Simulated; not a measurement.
# Au4Sb4Pt4Pd, r2SCAN: a self-consistent calculation at fixed positions

Program: an electronic-structure code (development build), plane waves with its own PAW datasets. The cell is a crystal's, with a point defect. It was generated, and needn't be a real material.

## Input

Lengths are in Å, energies in eV and positions fractional. Keys for the starting density, mixing and convergence are left out.

```yaml
crystal:
  lattice:
    - [-5.980656, -0.132414, 0.154471]
    - [-0.154471, -0.057444, 6.724671]
    - [3.045507, 6.694074, 3.227656]
  atoms:
    - { symbol: Au, position: [0.914592, 0.092196, 0.298836] }
    - { symbol: Au, position: [0.354644, 0.602646, 0.262097] }
    - { symbol: Au, position: [0.627976, 0.887408, 0.763357] }
    - { symbol: Au, position: [0.123336, 0.392529, 0.752021] }
    - { symbol: Sb, position: [0.003666, 0.043204, 0.975116] }
    - { symbol: Sb, position: [0.481179, 0.521374, 0.966263] }
    - { symbol: Sb, position: [0.767024, 0.738174, 0.496827] }
    - { symbol: Sb, position: [0.254832, 0.240608, 0.50854] }
    - { symbol: Pt, position: [0.704781, 0.216929, 0.495905] }
    - { symbol: Pt, position: [0.254712, 0.724191, 0.486754] }
    - { symbol: Pt, position: [0.957587, 0.529938, 0.990538] }
    - { symbol: Pt, position: [0.516576, 0.004955, 0.990804] }
    - { symbol: Pd, position: [0.641469, 0.408244, 0.738996] }
kpoints:
  mp_grid: { grid: [4, 3, 3], shift: [0.5, 0.5, 0.0] }
magnetization:
  spin_polarized: false
scf:
  occupations: { method: fermi_dirac, width: 0.0321 }
  lower_state_search: "off"
hamiltonian:
  pseudopotentials: { kind: paw }
  xc: r2scan
basis:
  ecutwfc: 500
```

## Result

- Free energy: -135780.3083 eV per cell, -10444.6391 eV per atom (its zero depends on the PAW datasets)
- Energy extrapolated to zero smearing: -135780.2963 eV per cell
- Valence electrons: 226
- k-points at the start of the run: 18
- Spin: not polarised

Electrons near each atom are the smooth valence density's integral over a sphere (radii in Å: Au 1.40, Sb 1.40, Pt 1.40, Pd 1.40). The spheres may overlap, only waves up to 11 Å⁻¹ are summed, and the values aren't ionic charges.

| Atom | Electrons |
|---|---|
| Au 1 | 18.00 |
| Au 2 | 18.01 |
| Au 3 | 18.19 |
| Au 4 | 18.12 |
| Sb 5 | 13.04 |
| Sb 6 | 13.06 |
| Sb 7 | 13.09 |
| Sb 8 | 13.13 |
| Pt 9 | 17.00 |
| Pt 10 | 17.11 |
| Pt 11 | 17.03 |
| Pt 12 | 16.91 |
| Pd 13 | 17.59 |

Long-wave Fourier components of the smooth valence density, as its integral over the cell times exp(-iG·r), in electrons:

| h k l | d, Å | Re | Im |
|---|---|---|---|
| 0 0 1 | 6.651 | -6.34 | 22.4 |
| 0 1 0 | 6.035 | -12.7 | -6.53 |
| 0 1 1 | 5.959 | 9.59 | -10.3 |
| 1 0 -1 | 5.534 | 17.3 | 16.5 |
| 1 0 0 | 5.366 | -9.64 | 11.1 |
| 1 1 0 | 4.574 | 11.5 | 7.86 |
| 1 -1 -1 | 4.360 | -13.7 | 2.27 |
| 1 1 -1 | 3.846 | -22.4 | 30.9 |
| 0 1 -1 | 3.728 | -11.1 | 15.4 |
| 1 1 1 | 3.697 | -11.3 | -49.9 |
| 1 -1 -2 | 3.680 | 0.55 | -42.3 |
| 0 1 2 | 3.675 | 11.7 | 12.1 |
| 1 0 -2 | 3.633 | 5.75 | -6.49 |
| 1 -1 0 | 3.613 | -4.41 | 38.2 |

This state isn't known to be the ground state.
